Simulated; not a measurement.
# ReRbO2, a composed functional: a self-consistent calculation at fixed positions

Program: an electronic-structure code (development build), plane waves with its own PAW datasets. The cell is a known structure type with other elements put in, at an estimated volume. It was generated, and needn't be a real material.

## Input

Lengths are in Å, energies in eV and positions fractional. Keys for the starting density, mixing and convergence are left out.

```yaml
crystal:
  lattice:
    - [1.717204, 2.974285, 0.0]
    - [-1.717204, 2.974285, 0.0]
    - [0.0, -1.982857, 6.161422]
  atoms:
    - { symbol: Re, position: [0.5, 0.5, 0.5], spin: 2.0 }
    - { symbol: Rb, position: [0.0, 0.0, 0.0] }
    - { symbol: O, position: [0.22, 0.22, 0.66] }
    - { symbol: O, position: [0.78, 0.78, 0.34] }
kpoints:
  mp_grid: { grid: [6, 6, 3], shift: [0, 0, 0] }
magnetization:
  spin_polarized: true
scf:
  occupations: { method: cold, width: 0.17 }
hamiltonian:
  pseudopotentials: { kind: paw }
  xc:
    exchange: pbe
    correlation: pbe
    exx: { coeff: 0.311, omega: 0.116 }
basis:
  ecutwfc: 420
```

## Result

- Free energy: -15272.7427 eV per cell, -3818.1857 eV per atom (its zero depends on the PAW datasets)
- Energy extrapolated to zero smearing: -15272.7427 eV per cell
- Valence electrons: 36
- k-points at the start of the run: 34
- Spin: collinear
- Total spin moment of the cell: about 2.0 μB

Electrons near each atom are the smooth valence density's integral over a sphere (radii in Å: Re 1.40, Rb 1.40, O 0.95). The spheres may overlap, only waves up to 11 Å⁻¹ are summed, and the values aren't ionic charges. The spin moments are the program's own, from other spheres that don't overlap.

| Atom | Electrons | Spin moment, μB |
|---|---|---|
| Re 1 | 13.32 | 1.28 |
| Rb 2 | 7.52 | 0.00 |
| O 3 | 5.68 | 0.04 |
| O 4 | 5.68 | 0.04 |

Long-wave Fourier components of the smooth valence density, as its integral over the cell times exp(-iG·r), in electrons:

| h k l | d, Å | Re | Im |
|---|---|---|---|
| 0 0 1 | 6.161 | -11.6 | 0.00 |
| 0 0 2 | 3.081 | 8.37 | 0.00 |
| 1 1 -1 | 2.937 | -2.37 | 0.00 |
| 0 1 0 | 2.937 | -2.37 | 0.00 |
| 1 0 0 | 2.937 | -2.37 | 0.00 |
| 0 1 -1 | 2.831 | 3.50 | 0.00 |
| 1 0 -1 | 2.831 | 3.50 | 0.00 |
| 1 1 0 | 2.831 | 3.50 | 0.00 |
| 0 1 1 | 2.501 | 15.4 | 0.00 |
| 1 0 1 | 2.501 | 15.4 | 0.00 |
| 1 1 -2 | 2.501 | 15.4 | 0.00 |
| 0 1 -2 | 2.317 | 2.69 | 0.00 |
| 1 0 -2 | 2.317 | 2.69 | 0.00 |
| 1 1 1 | 2.317 | 2.69 | 0.00 |

This state isn't known to be the ground state.
